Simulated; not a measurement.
# Tb8Li, PBE: a self-consistent calculation at fixed positions

Program: an electronic-structure code (development build), plane waves with its own PAW datasets. The cell is a known structure type with other elements put in, at an estimated volume. It was generated, and needn't be a real material.

## Input

Lengths are in Å, energies in eV and positions fractional. Keys for the starting density, mixing and convergence are left out.

```yaml
crystal:
  lattice:
    - [0.0, 0.0, 4.69299806]
    - [5.00490149, -5.00490149, 2.34649954]
    - [5.00490149, 5.00490149, -2.34649954]
  atoms:
    - { symbol: Tb, position: [0.333, 0.0, 0.666], spin: 6.0 }
    - { symbol: Tb, position: [0.333, 0.334, 0.0], spin: -6.0 }
    - { symbol: Tb, position: [0.667, 0.0, 0.334], spin: 6.0 }
    - { symbol: Tb, position: [0.667, 0.666, 0.0], spin: -6.0 }
    - { symbol: Li, position: [0.0, 0.0, 0.0] }
    - { symbol: Tb, position: [0.0, 0.327, 0.327], spin: 6.0 }
    - { symbol: Tb, position: [0.327, 0.673, 0.327], spin: -6.0 }
    - { symbol: Tb, position: [0.0, 0.673, 0.673], spin: 6.0 }
    - { symbol: Tb, position: [0.673, 0.327, 0.673], spin: -6.0 }
kpoints:
  mp_grid: { grid: [4, 3, 3], shift: [0.0, 0.5, 0.5] }
magnetization:
  spin_polarized: true
scf:
  occupations: { method: fermi_dirac }
hamiltonian:
  pseudopotentials: { kind: paw }
  xc: pbe
basis:
  ecutwfc: 420
```

## Result

- Free energy: -79753.5636 eV per cell, -8861.5071 eV per atom (its zero depends on the PAW datasets)
- Energy extrapolated to zero smearing: -79752.8831 eV per cell
- Valence electrons: 155
- k-points at the start of the run: 19
- Spin: collinear
- Total spin moment of the cell: about 0.0 μB

Electrons near each atom are the smooth valence density's integral over a sphere (radii in Å: Tb 1.40, Li 1.40). The spheres may overlap, only waves up to 11 Å⁻¹ are summed, and the values aren't ionic charges. The spin moments are the program's own, from other spheres that don't overlap.

| Atom | Electrons | Spin moment, μB |
|---|---|---|
| Tb 1 | 16.92 | 6.01 |
| Tb 2 | 16.92 | -6.02 |
| Tb 3 | 16.92 | 6.01 |
| Tb 4 | 16.92 | -6.02 |
| Li 5 | 2.73 | 0.00 |
| Tb 6 | 16.90 | 6.01 |
| Tb 7 | 16.90 | -6.01 |
| Tb 8 | 16.90 | 6.01 |
| Tb 9 | 16.90 | -6.01 |

Long-wave Fourier components of the smooth valence density, as its integral over the cell times exp(-iG·r), in electrons:

| h k l | d, Å | Re | Im |
|---|---|---|---|
| 0 0 1 | 7.078 | -12.1 | 0.00 |
| 0 1 0 | 7.078 | -12.1 | 0.00 |
| 0 1 -1 | 5.005 | -15.3 | 0.00 |
| 0 1 1 | 5.005 | -15.3 | 0.00 |
| 1 0 0 | 4.249 | -10.9 | 0.00 |
| 1 1 -1 | 4.249 | -10.9 | 0.00 |
| 1 0 -1 | 4.249 | -10.9 | 0.00 |
| 1 1 0 | 4.249 | -10.9 | 0.00 |
| 0 0 2 | 3.539 | -14.0 | 0.00 |
| 0 2 0 | 3.539 | -14.0 | 0.00 |
| 1 1 -2 | 3.239 | -10.9 | 0.00 |
| 1 0 1 | 3.239 | -10.9 | 0.00 |
| 1 2 -1 | 3.239 | -10.9 | 0.00 |
| 1 -1 0 | 3.239 | -10.9 | 0.00 |

This state isn't known to be the ground state. An open f shell has many self-consistent states, and a run often ends in a higher one.
